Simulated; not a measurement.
# Os4Hf4, a composed functional: a self-consistent calculation at fixed positions

Program: an electronic-structure code (development build), plane waves with its own PAW datasets. The cell is a known structure type with other elements put in, then strained and with its atoms displaced. It was generated, and needn't be a real material.

## Input

Lengths are in Å, energies in eV and positions fractional. Keys for the starting density, mixing and convergence are left out.

```yaml
crystal:
  lattice:
    - [6.864348, 0.15109, 0.154811]
    - [0.082728, 3.775928, -0.02712]
    - [0.117372, -0.037552, 5.285866]
  atoms:
    - { symbol: Os, position: [0.044678, 0.240634, 0.621418] }
    - { symbol: Os, position: [0.466831, 0.768416, 0.122846] }
    - { symbol: Os, position: [0.551731, 0.218355, 0.888722] }
    - { symbol: Os, position: [0.947464, 0.765257, 0.411237] }
    - { symbol: Hf, position: [0.17689, 0.285333, 0.122848] }
    - { symbol: Hf, position: [0.322437, 0.763848, 0.59195] }
    - { symbol: Hf, position: [0.667336, 0.221483, 0.379735] }
    - { symbol: Hf, position: [0.823088, 0.766033, 0.879603] }
kpoints:
  mp_grid: { grid: [3, 5, 4], shift: [0.5, 0.5, 0.0] }
magnetization:
  spin_polarized: false
scf:
  occupations: { method: fermi_dirac }
  lower_state_search: "off"
hamiltonian:
  pseudopotentials: { kind: paw }
  xc: { exchange: rpbe, correlation: pbe }
basis:
  ecutwfc: 420
```

## Result

- Free energy: -108523.5841 eV per cell, -13565.4480 eV per atom (its zero depends on the PAW datasets)
- Energy extrapolated to zero smearing: -108523.4916 eV per cell
- Valence electrons: 168
- k-points at the start of the run: 31
- Spin: not polarised

Electrons near each atom are the smooth valence density's integral over a sphere (radii in Å: Os 1.40, Hf 1.40). The spheres may overlap, only waves up to 11 Å⁻¹ are summed, and the values aren't ionic charges.

| Atom | Electrons |
|---|---|
| Os 1 | 15.68 |
| Os 2 | 15.72 |
| Os 3 | 15.70 |
| Os 4 | 15.70 |
| Hf 5 | 24.17 |
| Hf 6 | 24.26 |
| Hf 7 | 24.33 |
| Hf 8 | 24.42 |

Long-wave Fourier components of the smooth valence density, as its integral over the cell times exp(-iG·r), in electrons:

| h k l | d, Å | Re | Im |
|---|---|---|---|
| 1 0 0 | 6.854 | -1.45 | 1.57 |
| 0 0 1 | 5.281 | -3.94 | -1.96 |
| 1 0 1 | 4.278 | -9.44 | 7.89 |
| 1 0 -1 | 4.095 | -2.94 | -1.81 |
| 0 1 0 | 3.773 | 8.20 | 0.76 |
| 2 0 0 | 3.427 | -9.63 | -2.61 |
| 1 1 0 | 3.369 | -6.11 | 7.88 |
| 1 -1 0 | 3.245 | -3.69 | 6.72 |
| 0 1 -1 | 3.093 | 17.8 | -6.21 |
| 0 1 1 | 3.047 | -25.8 | -0.20 |
| 2 0 1 | 2.936 | -24.3 | -2.54 |
| 1 1 1 | 2.851 | -37.0 | 2.93 |
| 1 1 -1 | 2.830 | -40.8 | 1.91 |
| 2 0 -1 | 2.817 | 23.7 | -3.70 |

This state isn't known to be the ground state.
